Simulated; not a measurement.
# Ca2H2Br2, PBE: a self-consistent calculation at fixed positions

Program: an electronic-structure code (development build), plane waves with its own PAW datasets. The cell matches entry 9009166 of the Crystallography Open Database, at 1.030 times its volume per atom.

## Input

Lengths are in Å, energies in eV and positions fractional. Keys for the starting density, mixing and convergence are left out.

```yaml
crystal:
  lattice:
    - [3.896425, 0.0, 0.0]
    - [0.0, 3.896425, 0.0]
    - [0.0, 0.0, 7.989792]
  atoms:
    - { symbol: Ca, position: [0.0, 0.5, 0.14] }
    - { symbol: Ca, position: [0.5, 0.0, 0.86] }
    - { symbol: H, position: [0.0, 0.0, 0.0] }
    - { symbol: H, position: [0.5, 0.5, 0.0] }
    - { symbol: Br, position: [0.0, 0.5, 0.67] }
    - { symbol: Br, position: [0.5, 0.0, 0.33] }
kpoints:
  mp_grid: { grid: [5, 5, 3], shift: [0.5, 0.5, 0.0] }
magnetization:
  spin_polarized: false
scf:
  occupations: { method: fermi_dirac }
  lower_state_search: "off"
hamiltonian:
  pseudopotentials: { kind: paw }
  xc: pbe
basis:
  ecutwfc: 420
```

## Result

- Free energy: -9239.6632 eV per cell, -1539.9439 eV per atom (its zero depends on the PAW datasets)
- Energy extrapolated to zero smearing: -9239.6632 eV per cell
- Valence electrons: 36
- k-points at the start of the run: 12
- Spin: not polarised

Electrons near each atom are the smooth valence density's integral over a sphere (radii in Å: Ca 1.40, H 0.66, Br 1.40). The spheres may overlap, only waves up to 11 Å⁻¹ are summed, and the values aren't ionic charges.

| Atom | Electrons |
|---|---|
| Ca 1 | 8.43 |
| Ca 2 | 8.43 |
| H 3 | 0.69 |
| H 4 | 0.69 |
| Br 5 | 6.08 |
| Br 6 | 6.08 |

Long-wave Fourier components of the smooth valence density, as its integral over the cell times exp(-iG·r), in electrons:

| h k l | d, Å | Re | Im |
|---|---|---|---|
| 0 0 1 | 7.990 | 7.32 | 0.00 |
| 0 0 2 | 3.995 | -5.29 | 0.00 |
| 0 1 1 | 3.502 | 0.00 | 3.13 |
| 0 1 -1 | 3.502 | 0.00 | -3.13 |
| 1 0 1 | 3.502 | 0.00 | -3.13 |
| 1 0 -1 | 3.502 | 0.00 | 3.13 |
| 0 1 2 | 2.789 | 0.00 | 14.5 |
| 0 1 -2 | 2.789 | 0.00 | -14.5 |
| 1 0 2 | 2.789 | 0.00 | -14.5 |
| 1 0 -2 | 2.789 | 0.00 | 14.5 |
| 1 1 0 | 2.755 | -13.6 | 0.00 |
| 1 -1 0 | 2.755 | -13.6 | 0.00 |
| 0 0 3 | 2.663 | -3.09 | 0.00 |
| 1 1 1 | 2.605 | -2.90 | 0.00 |

This state isn't known to be the ground state.
